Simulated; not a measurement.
# P2Ir2Ba, PBE: a self-consistent calculation at fixed positions

Program: an electronic-structure code (development build), plane waves with its own PAW datasets. The cell matches entry 1531850 of the Crystallography Open Database, at 1.017 times its volume per atom.

## Input

Lengths are in Å, energies in eV and positions fractional. Keys for the starting density, mixing and convergence are left out.

```yaml
crystal:
  lattice:
    - [0.0, 3.968602, 0.0]
    - [3.968602, 0.0, 0.0]
    - [1.984301, 1.984301, -6.322005]
  atoms:
    - { symbol: P, position: [0.3523, 0.3523, 0.2954] }
    - { symbol: P, position: [0.6477, 0.6477, 0.7046] }
    - { symbol: Ir, position: [0.75, 0.25, 0.5] }
    - { symbol: Ir, position: [0.25, 0.75, 0.5] }
    - { symbol: Ba, position: [0.0, 0.0, 0.0] }
kpoints:
  mp_grid: { grid: [5, 5, 3], shift: [0.0, 0.0, 0.5] }
magnetization:
  spin_polarized: false
scf:
  occupations: { method: fermi_dirac }
  lower_state_search: "off"
hamiltonian:
  pseudopotentials: { kind: paw }
  xc: pbe
basis:
  ecutwfc: 420
```

## Result

- Free energy: -31335.8789 eV per cell, -6267.1758 eV per atom (its zero depends on the PAW datasets)
- Energy extrapolated to zero smearing: -31335.8410 eV per cell
- Valence electrons: 54
- k-points at the start of the run: 24
- Spin: not polarised

Electrons near each atom are the smooth valence density's integral over a sphere (radii in Å: P 1.39, Ir 1.40, Ba 1.40). The spheres may overlap, only waves up to 11 Å⁻¹ are summed, and the values aren't ionic charges.

| Atom | Electrons |
|---|---|
| P 1 | 5.10 |
| P 2 | 5.10 |
| Ir 3 | 16.29 |
| Ir 4 | 16.29 |
| Ba 5 | 7.40 |

Long-wave Fourier components of the smooth valence density, as its integral over the cell times exp(-iG·r), in electrons:

| h k l | d, Å | Re | Im |
|---|---|---|---|
| 0 0 1 | 6.322 | -24.5 | 0.00 |
| 0 1 0 | 3.787 | 1.68 | 0.00 |
| 0 1 1 | 3.787 | 1.68 | 0.00 |
| 1 0 0 | 3.787 | 1.68 | 0.00 |
| 1 0 1 | 3.787 | 1.68 | 0.00 |
| 0 0 2 | 3.161 | 21.1 | 0.00 |
| 0 1 2 | 2.889 | 6.10 | 0.00 |
| 0 1 -1 | 2.889 | 6.10 | 0.00 |
| 1 0 2 | 2.889 | 6.10 | 0.00 |
| 1 0 -1 | 2.889 | 6.10 | 0.00 |
| 1 1 1 | 2.806 | -12.6 | 0.00 |
| 1 -1 0 | 2.806 | -12.6 | 0.00 |
| 1 1 0 | 2.565 | 18.5 | 0.00 |
| 1 1 2 | 2.565 | 18.5 | 0.00 |

This state isn't known to be the ground state.
